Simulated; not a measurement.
# Fe2B2Tm, a composed functional: a self-consistent calculation at fixed positions

Program: an electronic-structure code (development build), plane waves with its own PAW datasets. The cell matches entry 1510692 of the Crystallography Open Database, at 0.973 times its volume per atom.

## Input

Lengths are in Å, energies in eV and positions fractional. Keys for the starting density, mixing and convergence are left out.

```yaml
crystal:
  lattice:
    - [0.0, 3.475031, 0.0]
    - [3.475031, 0.0, 0.0]
    - [1.737516, 1.737516, -4.62842]
  atoms:
    - { symbol: Fe, position: [0.75, 0.25, 0.5] }
    - { symbol: Fe, position: [0.25, 0.75, 0.5] }
    - { symbol: B, position: [0.375, 0.375, 0.25] }
    - { symbol: B, position: [0.625, 0.625, 0.75] }
    - { symbol: Tm, position: [0.0, 0.0, 0.0] }
kpoints:
  mp_grid: { grid: [6, 6, 4], shift: [0.0, 0.0, 0.0] }
magnetization:
  spin_polarized: false
scf:
  occupations: { method: fermi_dirac }
  lower_state_search: standard
hamiltonian:
  pseudopotentials: { kind: paw }
  xc: { exchange: r2scan, correlation: pbesol }
basis:
  ecutwfc: 500
```

## Result

- Free energy: -22228.0949 eV per cell, -4445.6190 eV per atom (its zero depends on the PAW datasets)
- Energy extrapolated to zero smearing: -22227.9017 eV per cell
- Valence electrons: 61
- k-points at the start of the run: 76 (the crystal's symmetry wasn't imposed)
- Spin: not polarised

Electrons near each atom are the smooth valence density's integral over a sphere (radii in Å: Fe 1.40, B 1.15, Tm 1.40). The spheres may overlap, only waves up to 11 Å⁻¹ are summed, and the values aren't ionic charges.

| Atom | Electrons |
|---|---|
| Fe 1 | 16.48 |
| Fe 2 | 16.48 |
| B 3 | 3.03 |
| B 4 | 3.03 |
| Tm 5 | 21.05 |

Long-wave Fourier components of the smooth valence density, as its integral over the cell times exp(-iG·r), in electrons:

| h k l | d, Å | Re | Im |
|---|---|---|---|
| 0 0 1 | 4.628 | -8.44 | 0.00 |
| 0 1 1 | 3.253 | 14.2 | 0.00 |
| 1 0 1 | 3.253 | 14.2 | 0.00 |
| 0 1 0 | 3.253 | 14.2 | 0.00 |
| 1 0 0 | 3.253 | 14.2 | 0.00 |
| 1 -1 0 | 2.457 | -4.34 | 0.00 |
| 1 1 1 | 2.457 | -4.34 | 0.00 |
| 0 0 2 | 2.314 | 30.5 | 0.00 |
| 0 1 2 | 2.307 | 14.3 | 0.00 |
| 1 0 2 | 2.307 | 14.3 | 0.00 |
| 0 1 -1 | 2.307 | 14.3 | 0.00 |
| 1 0 -1 | 2.307 | 14.3 | 0.00 |
| 1 1 2 | 2.170 | 30.5 | 0.00 |
| 1 -1 1 | 2.170 | 30.5 | 0.00 |

This state isn't known to be the ground state.
